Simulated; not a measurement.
# O6CuGd3, PBE: a self-consistent calculation at fixed positions

Program: an electronic-structure code (development build), plane waves with its own PAW datasets. The cell is a known structure type with other elements put in, then strained and with its atoms displaced. It was generated, and needn't be a real material.

## Input

Lengths are in Å, energies in eV and positions fractional. Keys for the starting density, mixing and convergence are left out.

```yaml
crystal:
  lattice:
    - [3.50738, -0.017018, 0.092437]
    - [-0.125601, 5.550311, 0.037499]
    - [-1.331246, -0.034693, 6.909208]
  atoms:
    - { symbol: O, position: [0.116618, 0.775931, 0.788001] }
    - { symbol: O, position: [0.85273, 0.244988, 0.198381] }
    - { symbol: Cu, position: [0.033366, 0.99374, 0.020163] }
    - { symbol: Gd, position: [0.027668, 0.972124, 0.496916] }
    - { symbol: O, position: [0.154091, 0.315981, 0.904261] }
    - { symbol: O, position: [0.819056, 0.664969, 0.123762] }
    - { symbol: Gd, position: [0.380111, 0.47811, 0.242561] }
    - { symbol: Gd, position: [0.639343, 0.536805, 0.765304] }
    - { symbol: O, position: [0.4697, 0.73292, 0.447802] }
    - { symbol: O, position: [0.486683, 0.270351, 0.522339] }
kpoints:
  mp_grid: { grid: [5, 3, 3], shift: [0.5, 0.5, 0.5] }
magnetization:
  spin_polarized: false
scf:
  occupations: { method: fermi_dirac }
  lower_state_search: "off"
hamiltonian:
  pseudopotentials: { kind: paw }
  xc: pbe
basis:
  ecutwfc: 420
```

## Result

- Free energy: -38014.7508 eV per cell, -3801.4751 eV per atom (its zero depends on the PAW datasets)
- Energy extrapolated to zero smearing: -38013.7327 eV per cell
- Valence electrons: 109
- k-points at the start of the run: 23
- Spin: not polarised

Electrons near each atom are the smooth valence density's integral over a sphere (radii in Å: O 0.95, Cu 1.40, Gd 1.40). The spheres may overlap, only waves up to 11 Å⁻¹ are summed, and the values aren't ionic charges.

| Atom | Electrons |
|---|---|
| O 1 | 5.69 |
| O 2 | 5.63 |
| Cu 3 | 18.48 |
| Gd 4 | 15.98 |
| O 5 | 5.59 |
| O 6 | 5.64 |
| Gd 7 | 16.34 |
| Gd 8 | 16.04 |
| O 9 | 5.78 |
| O 10 | 5.66 |

Long-wave Fourier components of the smooth valence density, as its integral over the cell times exp(-iG·r), in electrons:

| h k l | d, Å | Re | Im |
|---|---|---|---|
| 0 0 1 | 6.942 | 5.06 | -4.32 |
| 0 1 0 | 5.550 | -2.64 | 4.20 |
| 0 1 1 | 4.338 | -7.53 | -3.05 |
| 0 1 -1 | 4.332 | 5.45 | -1.86 |
| 0 0 2 | 3.471 | 5.54 | -1.62 |
| 1 0 0 | 3.460 | 12.1 | -4.55 |
| 1 0 -1 | 3.321 | 22.1 | 0.24 |
| 1 -1 0 | 2.972 | 40.2 | -8.12 |
| 0 1 2 | 2.945 | 40.4 | -4.55 |
| 0 1 -2 | 2.941 | 43.3 | 2.38 |
| 1 0 1 | 2.913 | 12.0 | 1.27 |
| 1 1 0 | 2.902 | 35.1 | -4.40 |
| 1 -1 -1 | 2.883 | -8.36 | 1.66 |
| 1 1 -1 | 2.817 | -11.0 | -0.76 |

This state isn't known to be the ground state.
